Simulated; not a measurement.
# ScF6Cs3, r2SCAN: a self-consistent calculation at fixed positions

Program: an electronic-structure code (development build), plane waves with its own PAW datasets. The cell is disordered. It was generated, and needn't be a real material.

## Input

Lengths are in Å, energies in eV and positions fractional. Keys for the starting density, mixing and convergence are left out.

```yaml
crystal:
  lattice:
    - [6.041054, -0.129433, -0.524311]
    - [0.182052, 4.988947, 0.006725]
    - [0.323107, 0.594205, 6.672151]
  atoms:
    - { symbol: Sc, position: [0.414233, 0.875956, 0.53972] }
    - { symbol: F, position: [0.78353, 0.29851, 0.319221] }
    - { symbol: F, position: [0.749233, 0.05272, 0.484907] }
    - { symbol: F, position: [0.53763, 0.45473, 0.500169] }
    - { symbol: F, position: [0.267323, 0.700156, 0.268246] }
    - { symbol: F, position: [0.041937, 0.101593, 0.517505] }
    - { symbol: F, position: [0.379509, 0.046761, 0.834862] }
    - { symbol: Cs, position: [0.934798, 0.587528, 0.651328] }
    - { symbol: Cs, position: [0.669962, 0.775645, 0.119938] }
    - { symbol: Cs, position: [0.164747, 0.223343, 0.13934] }
kpoints:
  mp_grid: { grid: [3, 4, 3], shift: [0.5, 0.5, 0.0] }
magnetization:
  spin_polarized: false
scf:
  occupations: { method: fermi_dirac, width: 0.1415 }
  lower_state_search: "off"
hamiltonian:
  pseudopotentials: { kind: paw }
  xc: r2scan
basis:
  ecutwfc: 500
```

## Result

- Free energy: -24061.3693 eV per cell, -2406.1369 eV per atom (its zero depends on the PAW datasets)
- Energy extrapolated to zero smearing: -24061.3147 eV per cell
- Valence electrons: 80
- k-points at the start of the run: 18
- Spin: not polarised

Electrons near each atom are the smooth valence density's integral over a sphere (radii in Å: Sc 1.40, F 0.96, Cs 1.40). The spheres may overlap, only waves up to 11 Å⁻¹ are summed, and the values aren't ionic charges.

| Atom | Electrons |
|---|---|
| Sc 1 | 9.27 |
| F 2 | 6.79 |
| F 3 | 6.77 |
| F 4 | 6.69 |
| F 5 | 6.74 |
| F 6 | 6.74 |
| F 7 | 6.70 |
| Cs 8 | 6.73 |
| Cs 9 | 6.73 |
| Cs 10 | 6.76 |

Long-wave Fourier components of the smooth valence density, as its integral over the cell times exp(-iG·r), in electrons:

| h k l | d, Å | Re | Im |
|---|---|---|---|
| 0 0 1 | 6.672 | -24.1 | -9.13 |
| 1 0 0 | 6.059 | -5.77 | -0.16 |
| 0 1 0 | 4.970 | 10.4 | -0.96 |
| 1 0 -1 | 4.581 | -1.95 | -5.21 |
| 1 0 1 | 4.396 | 3.90 | -9.08 |
| 0 1 1 | 4.175 | -3.98 | 7.82 |
| 1 1 0 | 3.878 | 3.66 | -14.3 |
| 0 1 -1 | 3.821 | -1.37 | -3.75 |
| 1 -1 0 | 3.808 | -7.68 | 3.91 |
| 1 -1 -1 | 3.454 | -6.49 | -5.30 |
| 1 1 1 | 3.421 | -17.3 | -11.5 |
| 0 0 2 | 3.336 | 9.15 | -3.40 |
| 1 1 -1 | 3.289 | -17.5 | 15.7 |
| 1 -1 1 | 3.178 | 14.8 | -3.38 |

This state isn't known to be the ground state.
